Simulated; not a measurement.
# CH4, PBE: a self-consistent calculation at fixed positions

Program: an electronic-structure code (development build), plane waves with its own PAW datasets. The system is an isolated atom, molecule or cluster in a periodic box.

## Input

Lengths are in Å, energies in eV and positions fractional. Keys for the starting density, mixing and convergence are left out.

```yaml
crystal:
  lattice:
    - [8.606908, 0.0, 0.0]
    - [0.0, 8.750936, 0.0]
    - [0.0, 0.0, 8.652765]
  atoms:
    - { symbol: C, position: [0.501241511, 0.498196444, 0.478239943] }
    - { symbol: H, position: [0.551062514, 0.543492755, 0.585290318] }
    - { symbol: H, position: [0.416919237, 0.410057337, 0.517974744] }
    - { symbol: H, position: [0.583080763, 0.446810467, 0.414709682] }
    - { symbol: H, position: [0.438764022, 0.589942663, 0.415834301] }
kpoints:
  mp_grid: { grid: [1, 1, 1], shift: [0.0, 0.0, 0.0] }
magnetization:
  spin_polarized: false
scf:
  occupations: { method: gaussian, width: 0.0171 }
  lower_state_search: "off"
hamiltonian:
  pseudopotentials: { kind: paw }
  xc: pbe
basis:
  ecutwfc: 420
```

## Result

- Free energy: -315.5096 eV per cell, -63.1019 eV per atom (its zero depends on the PAW datasets)
- Energy extrapolated to zero smearing: -315.5096 eV per cell
- Valence electrons: 8
- k-points at the start of the run: 1
- Spin: not polarised

Electrons near each atom are the smooth valence density's integral over a sphere (radii in Å: C 1.06, H 0.66). The spheres may overlap, only waves up to 11 Å⁻¹ are summed, and the values aren't ionic charges.

| Atom | Electrons |
|---|---|
| C 1 | 4.65 |
| H 2 | 0.87 |
| H 3 | 0.84 |
| H 4 | 0.99 |
| H 5 | 0.85 |

Long-wave Fourier components of the smooth valence density, as its integral over the cell times exp(-iG·r), in electrons:

| h k l | d, Å | Re | Im |
|---|---|---|---|
| 0 1 0 | 8.751 | -7.19 | -0.09 |
| 0 0 1 | 8.653 | -7.12 | -0.89 |
| 1 0 0 | 8.607 | -7.18 | -0.03 |
| 0 1 1 | 6.153 | 6.42 | 0.92 |
| 0 1 -1 | 6.153 | 6.40 | -0.64 |
| 1 1 0 | 6.136 | 6.47 | -0.01 |
| 1 -1 0 | 6.136 | 6.47 | -0.09 |
| 1 0 1 | 6.102 | 6.38 | 0.85 |
| 1 0 -1 | 6.102 | 6.44 | -0.71 |
| 1 1 1 | 5.005 | -5.76 | -0.96 |
| 1 1 -1 | 5.005 | -5.77 | 0.80 |
| 1 -1 1 | 5.005 | -5.78 | -0.41 |
| 1 -1 -1 | 5.005 | -5.84 | 0.58 |
| 0 2 0 | 4.375 | 5.22 | 0.15 |

This state isn't known to be the ground state.
